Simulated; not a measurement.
# Pt4La4Ge4, a composed functional: a self-consistent calculation at fixed positions

Program: an electronic-structure code (development build), plane waves with its own PAW datasets. The cell is a known structure type with other elements put in, at an estimated volume. It was generated, and needn't be a real material.

## Input

Lengths are in Å, energies in eV and positions fractional. Keys for the starting density, mixing and convergence are left out.

```yaml
crystal:
  lattice:
    - [7.207861, 0.0, 0.0]
    - [0.0, 4.44377, 0.0]
    - [0.0, 0.0, 7.675265]
  atoms:
    - { symbol: Pt, position: [0.7073, 0.25, 0.5897] }
    - { symbol: Pt, position: [0.7927, 0.75, 0.0897] }
    - { symbol: Pt, position: [0.2073, 0.25, 0.9103] }
    - { symbol: Pt, position: [0.2927, 0.75, 0.4103] }
    - { symbol: La, position: [0.4948, 0.25, 0.1921] }
    - { symbol: La, position: [0.0052, 0.75, 0.6921] }
    - { symbol: La, position: [0.9948, 0.25, 0.3079] }
    - { symbol: La, position: [0.5052, 0.75, 0.8079] }
    - { symbol: Ge, position: [0.8219, 0.25, 0.9212] }
    - { symbol: Ge, position: [0.6781, 0.75, 0.4212] }
    - { symbol: Ge, position: [0.3219, 0.25, 0.5788] }
    - { symbol: Ge, position: [0.1781, 0.75, 0.0788] }
kpoints:
  mp_grid: { grid: [3, 4, 3], shift: [0.0, 0.5, 0.5] }
magnetization:
  spin_polarized: false
scf:
  occupations: { method: gaussian, width: 0.023 }
  lower_state_search: "off"
hamiltonian:
  pseudopotentials: { kind: paw }
  xc: { exchange: rpbe, correlation: pbe }
basis:
  ecutwfc: 420
```

## Result

- Free energy: -92400.6910 eV per cell, -7700.0576 eV per atom (its zero depends on the PAW datasets)
- Energy extrapolated to zero smearing: -92400.6890 eV per cell
- Valence electrons: 172
- k-points at the start of the run: 8
- Spin: not polarised

Electrons near each atom are the smooth valence density's integral over a sphere (radii in Å: Pt 1.40, La 1.40, Ge 1.40). The spheres may overlap, only waves up to 11 Å⁻¹ are summed, and the values aren't ionic charges.

| Atom | Electrons |
|---|---|
| Pt 1 | 17.11 |
| Pt 2 | 17.11 |
| Pt 3 | 17.11 |
| Pt 4 | 17.11 |
| La 5 | 8.34 |
| La 6 | 8.34 |
| La 7 | 8.34 |
| La 8 | 8.34 |
| Ge 9 | 13.13 |
| Ge 10 | 13.13 |
| Ge 11 | 13.13 |
| Ge 12 | 13.13 |

Long-wave Fourier components of the smooth valence density, as the integral over the cell of the density times exp(-iG·r), in electrons:

| h k l | d, Å | Re | Im |
|---|---|---|---|
| 1 0 1 | 5.254 | 21.4 | 0.00 |
| 1 0 -1 | 5.254 | 21.4 | 0.00 |
| 0 1 1 | 3.846 | 27.6 | 0.00 |
| 0 1 -1 | 3.846 | -27.6 | 0.00 |
| 0 0 2 | 3.838 | 29.4 | 0.00 |
| 2 0 0 | 3.604 | -48.6 | 0.00 |
| 1 1 1 | 3.393 | -6.87 | 0.00 |
| 1 1 -1 | 3.393 | -6.87 | 0.00 |
| 1 -1 1 | 3.393 | 6.87 | 0.00 |
| 1 -1 -1 | 3.393 | 6.87 | 0.00 |
| 1 0 2 | 3.387 | 10.5 | 0.00 |
| 1 0 -2 | 3.387 | -10.5 | 0.00 |
| 2 0 1 | 3.262 | -1.29 | 0.00 |
| 2 0 -1 | 3.262 | 1.29 | 0.00 |

This state isn't known to be the ground state.
